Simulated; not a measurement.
# Au2ScGa2HGeCa, PBE: a self-consistent calculation at fixed positions

Program: an electronic-structure code (development build), plane waves with its own PAW datasets. The cell is a stack of two films. It was generated, and needn't be a real material.

## Input

Lengths are in Å, energies in eV and positions fractional. Keys for the starting density, mixing and convergence are left out.

```yaml
crystal:
  lattice:
    - [4.219748, -0.049428, 0.007983]
    - [2.067066, 3.623831, 0.053036]
    - [0.016751, 0.118833, 8.853867]
  atoms:
    - { symbol: Au, position: [0.632264, 0.408476, 0.284079] }
    - { symbol: Au, position: [0.907871, 0.863456, 0.053843] }
    - { symbol: Sc, position: [0.180963, 0.119584, 0.160354] }
    - { symbol: Ga, position: [0.900729, 0.801082, 0.398891] }
    - { symbol: Ga, position: [0.353701, 0.767934, 0.854202] }
    - { symbol: H, position: [0.36301, 0.748196, 0.559816] }
    - { symbol: Ge, position: [0.104035, 0.381647, 0.820822] }
    - { symbol: Ca, position: [0.794092, 0.062785, 0.59039] }
kpoints:
  mp_grid: { grid: [5, 5, 2], shift: [0.5, 0.0, 0.0] }
magnetization:
  spin_polarized: false
scf:
  occupations: { method: fermi_dirac }
  lower_state_search: "off"
hamiltonian:
  pseudopotentials: { kind: paw }
  xc: pbe
basis:
  ecutwfc: 420
```

## Result

- Free energy: -42123.2208 eV per cell, -5265.4026 eV per atom (its zero depends on the PAW datasets)
- Energy extrapolated to zero smearing: -42123.1645 eV per cell
- Valence electrons: 100
- k-points at the start of the run: 26
- Spin: not polarised

Electrons near each atom are the smooth valence density's integral over a sphere (radii in Å: Au 1.40, Sc 1.40, Ga 1.40, H 0.66, Ge 1.40, Ca 1.40). The spheres may overlap, only waves up to 11 Å⁻¹ are summed, and the values aren't ionic charges.

| Atom | Electrons |
|---|---|
| Au 1 | 18.19 |
| Au 2 | 18.24 |
| Sc 3 | 10.42 |
| Ga 4 | 12.69 |
| Ga 5 | 12.35 |
| H 6 | 0.60 |
| Ge 7 | 13.15 |
| Ca 8 | 9.06 |

Long-wave Fourier components of the smooth valence density, as its integral over the cell times exp(-iG·r), in electrons:

| h k l | d, Å | Re | Im |
|---|---|---|---|
| 0 0 1 | 8.851 | 13.1 | -12.3 |
| 0 0 2 | 4.426 | -8.62 | 11.8 |
| 1 0 0 | 3.690 | 17.3 | 7.87 |
| 0 1 0 | 3.647 | 5.29 | 8.29 |
| 1 1 0 | 3.615 | 10.9 | 9.16 |
| 1 0 -1 | 3.418 | -12.3 | -16.5 |
| 0 1 1 | 3.404 | 0.57 | 3.50 |
| 1 0 1 | 3.394 | 24.8 | -13.9 |
| 1 1 1 | 3.367 | 0.85 | -17.0 |
| 0 1 -1 | 3.340 | 5.53 | 6.11 |
| 1 1 -1 | 3.327 | -8.38 | 4.31 |
| 0 0 3 | 2.950 | -7.62 | -2.59 |
| 0 1 2 | 2.852 | 10.6 | -0.90 |
| 1 0 -2 | 2.848 | 6.12 | 13.2 |

This state isn't known to be the ground state.
